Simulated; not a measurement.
# BiO5H, LDA: a self-consistent calculation at fixed positions

Program: an electronic-structure code (development build), plane waves with its own PAW datasets. The system is an isolated atom, molecule or cluster in a periodic box.

## Input

Lengths are in Å, energies in eV and positions fractional. Keys for the starting density, mixing and convergence are left out.

```yaml
crystal:
  lattice:
    - [14.060441, 0.0, 0.0]
    - [0.0, 13.931594, 0.0]
    - [0.0, 0.0, 13.446791]
  atoms:
    - { symbol: Bi, position: [0.50065886, 0.498018631, 0.502358403] }
    - { symbol: O, position: [0.555869497, 0.425442399, 0.590584702] }
    - { symbol: O, position: [0.450224862, 0.395168114, 0.43765189] }
    - { symbol: O, position: [0.443944487, 0.576584983, 0.409415298] }
    - { symbol: O, position: [0.551344451, 0.604831886, 0.560996652] }
    - { symbol: O, position: [0.608453135, 0.489134387, 0.424782636] }
    - { symbol: H, position: [0.391546865, 0.505069721, 0.580913292] }
kpoints:
  mp_grid: { grid: [1, 1, 1], shift: [0.0, 0.0, 0.0] }
magnetization:
  spin_polarized: false
scf:
  occupations: { method: fermi_dirac }
  lower_state_search: "off"
hamiltonian:
  pseudopotentials: { kind: paw }
  xc: lda
basis:
  ecutwfc: 420
```

## Result

- Free energy: -14849.8750 eV per cell, -2121.4107 eV per atom (its zero depends on the PAW datasets)
- Energy extrapolated to zero smearing: -14849.5741 eV per cell
- Valence electrons: 46
- k-points at the start of the run: 1
- Spin: not polarised

Electrons near each atom are the smooth valence density's integral over a sphere (radii in Å: Bi 1.40, O 0.95, H 0.66). The spheres may overlap, only waves up to 11 Å⁻¹ are summed, and the values aren't ionic charges.

| Atom | Electrons |
|---|---|
| Bi 1 | 15.08 |
| O 2 | 5.59 |
| O 3 | 5.49 |
| O 4 | 5.45 |
| O 5 | 5.47 |
| O 6 | 5.45 |
| H 7 | 0.50 |

Long-wave Fourier components of the smooth valence density, as its integral over the cell times exp(-iG·r), in electrons:

| h k l | d, Å | Re | Im |
|---|---|---|---|
| 1 0 0 | 14.060 | -42.1 | 3.41 |
| 0 1 0 | 13.932 | -41.1 | -0.50 |
| 0 0 1 | 13.447 | -41.3 | -2.20 |
| 1 1 0 | 9.896 | 37.4 | -2.93 |
| 1 -1 0 | 9.896 | 37.7 | -3.77 |
| 1 0 1 | 9.718 | 36.2 | -1.36 |
| 1 0 -1 | 9.718 | 39.6 | -4.63 |
| 0 1 1 | 9.675 | 36.9 | 2.58 |
| 0 1 -1 | 9.675 | 37.0 | -1.69 |
| 1 1 1 | 7.971 | -32.4 | 0.86 |
| 1 1 -1 | 7.971 | -34.7 | 4.27 |
| 1 -1 1 | 7.971 | -33.0 | 1.85 |
| 1 -1 -1 | 7.971 | -35.2 | 4.77 |
| 2 0 0 | 7.030 | 32.0 | -5.05 |

This state isn't known to be the ground state.
